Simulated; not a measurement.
# TlCo2S2, r2SCAN: a self-consistent calculation at fixed positions

Program: an electronic-structure code (development build), plane waves with its own PAW datasets. The cell is a known structure type with other elements put in, at an estimated volume. It was generated, and needn't be a real material.

## Input

Lengths are in Å, energies in eV and positions fractional. Keys for the starting density, mixing and convergence are left out.

```yaml
crystal:
  lattice:
    - [0.0, 3.680877, 0.0]
    - [3.680877, 0.0, 0.0]
    - [1.840438, 1.840438, -6.51913]
  atoms:
    - { symbol: Tl, position: [0.0, 0.0, 0.0] }
    - { symbol: Co, position: [0.75, 0.25, 0.5] }
    - { symbol: Co, position: [0.25, 0.75, 0.5] }
    - { symbol: S, position: [0.36, 0.36, 0.28] }
    - { symbol: S, position: [0.64, 0.64, 0.72] }
kpoints:
  mp_grid: { grid: [5, 5, 3], shift: [0.0, 0.0, 0.5] }
magnetization:
  spin_polarized: false
scf:
  occupations: { method: fermi_dirac }
  lower_state_search: "off"
hamiltonian:
  pseudopotentials: { kind: paw }
  xc: r2scan
basis:
  ecutwfc: 500
```

## Result

- Free energy: -23534.1427 eV per cell, -4706.8285 eV per atom (its zero depends on the PAW datasets)
- Energy extrapolated to zero smearing: -23534.0521 eV per cell
- Valence electrons: 59
- k-points at the start of the run: 24
- Spin: not polarised

Electrons near each atom are the smooth valence density's integral over a sphere (radii in Å: Tl 1.40, Co 1.39, S 1.32). The spheres may overlap, only waves up to 11 Å⁻¹ are summed, and the values aren't ionic charges.

| Atom | Electrons |
|---|---|
| Tl 1 | 11.23 |
| Co 2 | 16.87 |
| Co 3 | 16.87 |
| S 4 | 5.43 |
| S 5 | 5.43 |

Long-wave Fourier components of the smooth valence density, as its integral over the cell times exp(-iG·r), in electrons:

| h k l | d, Å | Re | Im |
|---|---|---|---|
| 0 0 1 | 6.519 | -22.4 | 0.00 |
| 1 0 0 | 3.542 | 3.86 | 0.00 |
| 0 1 0 | 3.542 | 3.86 | 0.00 |
| 0 1 1 | 3.542 | 3.86 | 0.00 |
| 1 0 1 | 3.542 | 3.86 | 0.00 |
| 0 0 2 | 3.260 | 28.3 | 0.00 |
| 0 1 2 | 2.809 | 10.4 | 0.00 |
| 0 1 -1 | 2.809 | 10.4 | 0.00 |
| 1 0 2 | 2.809 | 10.4 | 0.00 |
| 1 0 -1 | 2.809 | 10.4 | 0.00 |
| 1 -1 0 | 2.603 | -13.5 | 0.00 |
| 1 1 1 | 2.603 | -13.5 | 0.00 |
| 1 1 0 | 2.417 | 26.9 | 0.00 |
| 1 1 2 | 2.417 | 26.9 | 0.00 |

This state isn't known to be the ground state.
